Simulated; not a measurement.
# Si4Ir4Er4, r2SCAN +U: a self-consistent calculation at fixed positions

Program: an electronic-structure code (development build), plane waves with its own PAW datasets. The cell matches entry 1526727 of the Crystallography Open Database, at 1.008 times its volume per atom.

## Input

Lengths are in Å, energies in eV and positions fractional. Keys for the starting density, mixing and convergence are left out.

```yaml
crystal:
  lattice:
    - [6.751857, 0.0, 0.0]
    - [0.0, 4.169934, 0.0]
    - [0.0, 0.0, 7.463254]
  atoms:
    - { symbol: Si, position: [0.255, 0.25, 0.3733] }
    - { symbol: Si, position: [0.245, 0.75, 0.8733] }
    - { symbol: Si, position: [0.755, 0.25, 0.1267] }
    - { symbol: Si, position: [0.745, 0.75, 0.6267] }
    - { symbol: Ir, position: [0.155, 0.25, 0.0709] }
    - { symbol: Ir, position: [0.345, 0.75, 0.5709] }
    - { symbol: Ir, position: [0.655, 0.25, 0.4291] }
    - { symbol: Ir, position: [0.845, 0.75, 0.9291] }
    - { symbol: Er, position: [0.0099, 0.25, 0.6884] }
    - { symbol: Er, position: [0.4901, 0.75, 0.1884] }
    - { symbol: Er, position: [0.5099, 0.25, 0.8116] }
    - { symbol: Er, position: [0.9901, 0.75, 0.3116] }
kpoints:
  mp_grid: { grid: [3, 4, 3], shift: [0.0, 0.5, 0.0] }
magnetization:
  spin_polarized: false
scf:
  occupations: { method: fermi_dirac }
hamiltonian:
  pseudopotentials: { kind: paw }
  xc: r2scan
  hubbard:
    projectors: all-electron-ortho-atomic
    sites:
      - { species: Er, l: f, u_eff: 6.12 }
      - { species: Ir, l: d, u_eff: 0.96 }
basis:
  ecutwfc: 500
```

## Result

- Free energy: -98738.9296 eV per cell, -8228.2441 eV per atom (its zero depends on the PAW datasets)
- Energy extrapolated to zero smearing: -98738.7931 eV per cell
- Valence electrons: 172
- k-points at the start of the run: 8
- Spin: not polarised

Electrons near each atom are the smooth valence density's integral over a sphere (radii in Å: Si 1.40, Ir 1.40, Er 1.40). The spheres may overlap, only waves up to 11 Å⁻¹ are summed, and the values aren't ionic charges.

| Atom | Electrons |
|---|---|
| Si 1 | 3.65 |
| Si 2 | 3.65 |
| Si 3 | 3.65 |
| Si 4 | 3.65 |
| Ir 5 | 16.13 |
| Ir 6 | 16.13 |
| Ir 7 | 16.13 |
| Ir 8 | 16.13 |
| Er 9 | 20.26 |
| Er 10 | 20.26 |
| Er 11 | 20.26 |
| Er 12 | 20.26 |

Eigenvalues of the Hubbard occupation matrices (for one spin):

- Ir 5 5d: 0.78 0.80 0.80 0.82 0.85
- Ir 6 5d: 0.78 0.80 0.80 0.82 0.85
- Ir 7 5d: 0.78 0.80 0.80 0.82 0.85
- Ir 8 5d: 0.78 0.80 0.80 0.82 0.85
- Er 9 4f: 0.00 0.96 0.97 0.98 0.99 0.99 1.00
- Er 10 4f: 0.00 0.96 0.97 0.98 0.99 0.99 1.00
- Er 11 4f: 0.00 0.96 0.97 0.98 0.99 0.99 1.00
- Er 12 4f: 0.00 0.96 0.97 0.98 0.99 0.99 1.00

Long-wave Fourier components of the smooth valence density, as its integral over the cell times exp(-iG·r), in electrons:

| h k l | d, Å | Re | Im |
|---|---|---|---|
| 1 0 1 | 5.007 | 0.52 | 0.00 |
| 1 0 -1 | 5.007 | 0.52 | 0.00 |
| 0 0 2 | 3.732 | -17.5 | 0.00 |
| 0 1 1 | 3.640 | 35.3 | 0.00 |
| 0 1 -1 | 3.640 | -35.3 | 0.00 |
| 2 0 0 | 3.376 | 40.0 | 0.00 |
| 1 0 2 | 3.266 | -25.3 | 0.00 |
| 1 0 -2 | 3.266 | 25.3 | 0.00 |
| 1 1 1 | 3.204 | -26.9 | 0.00 |
| 1 1 -1 | 3.204 | -26.9 | 0.00 |
| 1 -1 1 | 3.204 | 26.9 | 0.00 |
| 1 -1 -1 | 3.204 | 26.9 | 0.00 |
| 2 0 1 | 3.076 | -9.49 | 0.00 |
| 2 0 -1 | 3.076 | 9.49 | 0.00 |

This state isn't known to be the ground state.
